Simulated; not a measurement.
# Y4Mn4O12, PBE +U: a self-consistent calculation at fixed positions

Program: an electronic-structure code (development build), plane waves with its own PAW datasets. The cell matches entry 2300162 of the Crystallography Open Database, at 0.971 times its volume per atom.

## Input

Lengths are in Å, energies in eV and positions fractional. Keys for the starting density, mixing and convergence are left out.

```yaml
crystal:
  lattice:
    - [3.59468379, 0.0, 0.0]
    - [-3.59469369, 6.22617996, 0.0]
    - [0.0, 0.0, 11.2427013]
  atoms:
    - { symbol: "Y", position: [0.0, 0.0, 0.0] }
    - { symbol: "Y", position: [0.0, 0.5, 0.0] }
    - { symbol: "Y", position: [0.0, 0.0, 0.5] }
    - { symbol: "Y", position: [0.0, 0.5, 0.5] }
    - { symbol: Mn, position: [0.33333, 0.333335, 0.25], spin: 4.5 }
    - { symbol: Mn, position: [0.33333, 0.833335, 0.25], spin: 4.5 }
    - { symbol: Mn, position: [0.66666, 0.166665, 0.75], spin: 4.5 }
    - { symbol: Mn, position: [0.66666, 0.666665, 0.75], spin: 4.5 }
    - { symbol: O, position: [0.0, 0.0, 0.25] }
    - { symbol: O, position: [0.0, 0.5, 0.25] }
    - { symbol: O, position: [0.0, 0.0, 0.75] }
    - { symbol: O, position: [0.0, 0.5, 0.75] }
    - { symbol: O, position: [0.33333, 0.333335, 0.08707] }
    - { symbol: O, position: [0.33333, 0.833335, 0.08707] }
    - { symbol: O, position: [0.66666, 0.166665, 0.58707] }
    - { symbol: O, position: [0.66666, 0.666665, 0.58707] }
    - { symbol: O, position: [0.33333, 0.333335, 0.41293] }
    - { symbol: O, position: [0.33333, 0.833335, 0.41293] }
    - { symbol: O, position: [0.66667, 0.16667, 0.91293] }
    - { symbol: O, position: [0.66667, 0.66667, 0.91293] }
kpoints:
  mp_grid: { grid: [6, 3, 2], shift: [0.0, 0.0, 0.5] }
magnetization:
  spin_polarized: true
scf:
  occupations: { method: fermi_dirac }
hamiltonian:
  pseudopotentials: { kind: paw }
  xc: pbe
  hubbard:
    projectors: all-electron-ortho-atomic
    sites: [{ species: Mn, l: d, u: 6.64, j: 0.92 }]
basis:
  ecutwfc: 420
```

## Result

- Free energy: -37813.2625 eV per cell, -1890.6631 eV per atom (its zero depends on the PAW datasets)
- Energy extrapolated to zero smearing: -37813.2497 eV per cell
- Valence electrons: 176
- k-points at the start of the run: 8
- Spin: collinear
- Total spin moment of the cell: about 16.0 μB

Electrons near each atom are the smooth valence density's integral over a sphere (radii in Å: Y 1.40, Mn 1.40, O 0.95). The spheres may overlap, only waves up to 11 Å⁻¹ are summed, and the values aren't ionic charges. The spin moments are the program's own, from other spheres that don't overlap.

| Atom | Electrons | Spin moment, μB |
|---|---|---|
| Y 1 | 9.00 | 0.01 |
| Y 2 | 9.00 | 0.01 |
| Y 3 | 9.00 | 0.01 |
| Y 4 | 9.00 | 0.01 |
| Mn 5 | 15.05 | 3.30 |
| Mn 6 | 15.05 | 3.30 |
| Mn 7 | 15.05 | 3.30 |
| Mn 8 | 15.05 | 3.30 |
| O 9 | 5.66 | -0.05 |
| O 10 | 5.66 | -0.05 |
| O 11 | 5.66 | -0.05 |
| O 12 | 5.66 | -0.05 |
| O 13 | 5.80 | -0.02 |
| O 14 | 5.80 | -0.02 |
| O 15 | 5.80 | -0.02 |
| O 16 | 5.80 | -0.02 |
| O 17 | 5.80 | -0.02 |
| O 18 | 5.80 | -0.02 |
| O 19 | 5.80 | -0.02 |
| O 20 | 5.80 | -0.02 |

Long-wave Fourier components of the smooth valence density, as its integral over the cell times exp(-iG·r), in electrons:

| h k l | d, Å | Re | Im |
|---|---|---|---|
| 0 0 2 | 5.621 | -20.2 | 0.00 |
| 0 2 0 | 3.113 | 1.11 | 0.00 |
| 1 0 0 | 3.113 | 1.10 | 0.00 |
| 1 -2 0 | 3.113 | 1.10 | 0.00 |
| 0 2 1 | 3.000 | 52.0 | 0.00 |
| 0 2 -1 | 3.000 | -52.0 | 0.00 |
| 1 0 1 | 3.000 | -52.0 | 0.00 |
| 1 0 -1 | 3.000 | 52.0 | 0.00 |
| 1 -2 1 | 3.000 | 52.0 | 0.00 |
| 1 -2 -1 | 3.000 | -52.0 | 0.00 |
| 0 0 4 | 2.811 | 55.9 | 0.00 |
| 0 2 2 | 2.723 | 13.3 | 0.00 |
| 0 2 -2 | 2.723 | 13.3 | 0.00 |
| 1 0 2 | 2.723 | 13.3 | 0.00 |

This state isn't known to be the ground state.
